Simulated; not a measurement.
# Na6Mo2O6N2, a composed functional: a self-consistent calculation at fixed positions

Program: an electronic-structure code (development build), plane waves with its own PAW datasets. The cell is strained, with displaced atoms. It was generated, and needn't be a real material.

## Input

Lengths are in Å, energies in eV and positions fractional. Keys for the starting density, mixing and convergence are left out.

```yaml
crystal:
  lattice:
    - [7.32996, 0.044781, -0.264987]
    - [0.038623, 6.029983, -0.226962]
    - [-0.206196, -0.204767, 5.50057]
  atoms:
    - { symbol: Na, position: [0.221042, 0.302201, 0.971589] }
    - { symbol: Na, position: [0.244617, 0.657315, 0.456832] }
    - { symbol: Na, position: [0.749733, 0.323233, 0.982625] }
    - { symbol: Na, position: [0.75528, 0.677082, 0.478339] }
    - { symbol: Mo, position: [0.988164, 0.816672, 0.985761] }
    - { symbol: Mo, position: [0.518208, 0.152558, 0.512223] }
    - { symbol: O, position: [0.204999, 0.698291, 0.89785] }
    - { symbol: O, position: [0.289514, 0.310282, 0.387753] }
    - { symbol: O, position: [0.792389, 0.68381, 0.899408] }
    - { symbol: O, position: [0.695146, 0.330367, 0.433365] }
    - { symbol: Na, position: [0.495804, 0.81274, 0.991755] }
    - { symbol: Na, position: [0.009099, 0.173483, 0.485435] }
    - { symbol: "N", position: [0.502446, 0.187905, 0.836163] }
    - { symbol: "N", position: [0.999524, 0.804233, 0.320659] }
    - { symbol: O, position: [0.993769, 0.08047, 0.888254] }
    - { symbol: O, position: [0.488585, 0.883433, 0.413734] }
kpoints:
  mp_grid: { grid: [3, 3, 4], shift: [0.0, 0.5, 0.5] }
magnetization:
  spin_polarized: false
scf:
  occupations: { method: methfessel_paxton, width: 0.0624 }
  lower_state_search: "off"
hamiltonian:
  pseudopotentials: { kind: paw }
  xc: { exchange: r2scan, correlation: pbe }
basis:
  ecutwfc: 500
```

## Result

- Free energy: -23056.1576 eV per cell, -1441.0098 eV per atom (its zero depends on the PAW datasets)
- Energy extrapolated to zero smearing: -23056.1576 eV per cell
- Valence electrons: 128
- k-points at the start of the run: 18
- Spin: not polarised

Electrons near each atom are the smooth valence density's integral over a sphere (radii in Å: Na 1.40, Mo 1.40, O 0.95, N 1.02). The spheres may overlap, only waves up to 11 Å⁻¹ are summed, and the values aren't ionic charges.

| Atom | Electrons |
|---|---|
| Na 1 | 8.45 |
| Na 2 | 8.60 |
| Na 3 | 8.52 |
| Na 4 | 8.56 |
| Mo 5 | 14.69 |
| Mo 6 | 14.18 |
| O 7 | 5.77 |
| O 8 | 5.67 |
| O 9 | 5.94 |
| O 10 | 5.79 |
| Na 11 | 8.35 |
| Na 12 | 8.36 |
| N 13 | 4.97 |
| N 14 | 4.93 |
| O 15 | 5.89 |
| O 16 | 5.91 |

Long-wave Fourier components of the smooth valence density, as its integral over the cell times exp(-iG·r), in electrons:

| h k l | d, Å | Re | Im |
|---|---|---|---|
| 1 0 0 | 7.315 | 1.87 | 1.34 |
| 0 1 0 | 6.017 | 7.60 | 1.94 |
| 0 0 1 | 5.478 | -0.40 | 1.81 |
| 1 1 0 | 4.666 | -1.39 | 10.6 |
| 1 -1 0 | 4.628 | -0.32 | -11.5 |
| 1 0 -1 | 4.547 | 18.0 | -1.11 |
| 1 0 1 | 4.239 | 12.4 | 0.64 |
| 0 1 -1 | 4.209 | -2.52 | 8.74 |
| 0 1 1 | 3.909 | 3.62 | 13.0 |
| 1 1 -1 | 3.750 | 5.58 | -1.66 |
| 2 0 0 | 3.657 | 4.56 | -3.65 |
| 1 -1 1 | 3.554 | 8.22 | -0.93 |
| 1 -1 -1 | 3.516 | 4.30 | -1.21 |
| 1 1 1 | 3.383 | 4.04 | -0.23 |

This state isn't known to be the ground state.
